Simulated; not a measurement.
# Ti2Cs4Cl12, a composed functional: a self-consistent calculation at fixed positions

Program: an electronic-structure code (development build), plane waves with its own PAW datasets. The cell is strained, with displaced atoms. It was generated, and needn't be a real material.

## Input

Lengths are in Å, energies in eV and positions fractional. Keys for the starting density, mixing and convergence are left out.

```yaml
crystal:
  lattice:
    - [-10.183008, 5.08907, 5.125399]
    - [5.081939, -0.001983, 5.108251]
    - [5.09107, 5.099318, -0.011115]
  atoms:
    - { symbol: Ti, position: [0.000835, 0.000605, 0.002645] }
    - { symbol: Ti, position: [0.508125, 0.512598, 0.473932] }
    - { symbol: Cs, position: [0.118416, 0.358666, 0.354975] }
    - { symbol: Cs, position: [0.628453, 0.868244, 0.859572] }
    - { symbol: Cs, position: [0.373448, 0.134598, 0.156213] }
    - { symbol: Cs, position: [0.873657, 0.665312, 0.585467] }
    - { symbol: Cl, position: [0.395551, 0.61099, 0.636115] }
    - { symbol: Cl, position: [0.885246, 0.121814, 0.129858] }
    - { symbol: Cl, position: [0.108744, 0.877522, 0.362125] }
    - { symbol: Cl, position: [0.61532, 0.399061, 0.831882] }
    - { symbol: Cl, position: [0.110676, 0.886635, 0.882785] }
    - { symbol: Cl, position: [0.600826, 0.360706, 0.399384] }
    - { symbol: Cl, position: [0.384808, 0.608688, 0.13452] }
    - { symbol: Cl, position: [0.894632, 0.083743, 0.650168] }
    - { symbol: Cl, position: [0.127811, 0.348585, 0.895126] }
    - { symbol: Cl, position: [0.611621, 0.859157, 0.370553] }
    - { symbol: Cl, position: [0.380454, 0.187619, 0.604036] }
    - { symbol: Cl, position: [0.886026, 0.652312, 0.12348] }
kpoints:
  mp_grid: { grid: [2, 3, 3], shift: [0.0, 0.0, 0.5] }
magnetization:
  spin_polarized: false
scf:
  occupations: { method: gaussian, width: 0.0751 }
  lower_state_search: "off"
hamiltonian:
  pseudopotentials: { kind: paw }
  xc: { exchange: slater, correlation: none }
basis:
  ecutwfc: 420
```

## Result

- Free energy: -38369.3421 eV per cell, -2131.6301 eV per atom (its zero depends on the PAW datasets)
- Energy extrapolated to zero smearing: -38369.3421 eV per cell
- Valence electrons: 144
- k-points at the start of the run: 10
- Spin: not polarised

Electrons near each atom are the smooth valence density's integral over a sphere (radii in Å: Ti 1.40, Cs 1.40, Cl 1.28). The spheres may overlap, only waves up to 11 Å⁻¹ are summed, and the values aren't ionic charges.

| Atom | Electrons |
|---|---|
| Ti 1 | 10.97 |
| Ti 2 | 11.28 |
| Cs 3 | 6.64 |
| Cs 4 | 6.63 |
| Cs 5 | 6.64 |
| Cs 6 | 6.64 |
| Cl 7 | 6.14 |
| Cl 8 | 6.13 |
| Cl 9 | 6.15 |
| Cl 10 | 6.16 |
| Cl 11 | 6.16 |
| Cl 12 | 6.25 |
| Cl 13 | 6.15 |
| Cl 14 | 6.16 |
| Cl 15 | 6.12 |
| Cl 16 | 6.17 |
| Cl 17 | 6.17 |
| Cl 18 | 6.15 |

Long-wave Fourier components of the smooth valence density, as the integral over the cell of the density times exp(-iG·r), in electrons:

| h k l | d, Å | Re | Im |
|---|---|---|---|
| 1 0 0 | 11.780 | -0.04 | 0.04 |
| 0 1 0 | 6.162 | 0.89 | 0.81 |
| 0 0 1 | 6.154 | -2.27 | -3.55 |
| 1 -1 -1 | 6.137 | -0.90 | 1.88 |
| 1 0 -1 | 5.900 | 27.8 | -1.43 |
| 2 0 0 | 5.890 | 31.2 | -0.87 |
| 1 -1 0 | 5.886 | 35.1 | 0.45 |
| 0 1 1 | 5.883 | 20.9 | 0.21 |
| 1 1 0 | 5.115 | 18.5 | 3.09 |
| 1 0 1 | 5.097 | 18.5 | -2.93 |
| 2 -1 -1 | 5.089 | 18.4 | -4.00 |
| 2 0 -1 | 4.690 | -4.80 | 2.28 |
| 1 1 1 | 4.680 | -0.12 | 1.01 |
| 2 -1 0 | 4.672 | 0.81 | -0.99 |

This state isn't known to be the ground state.
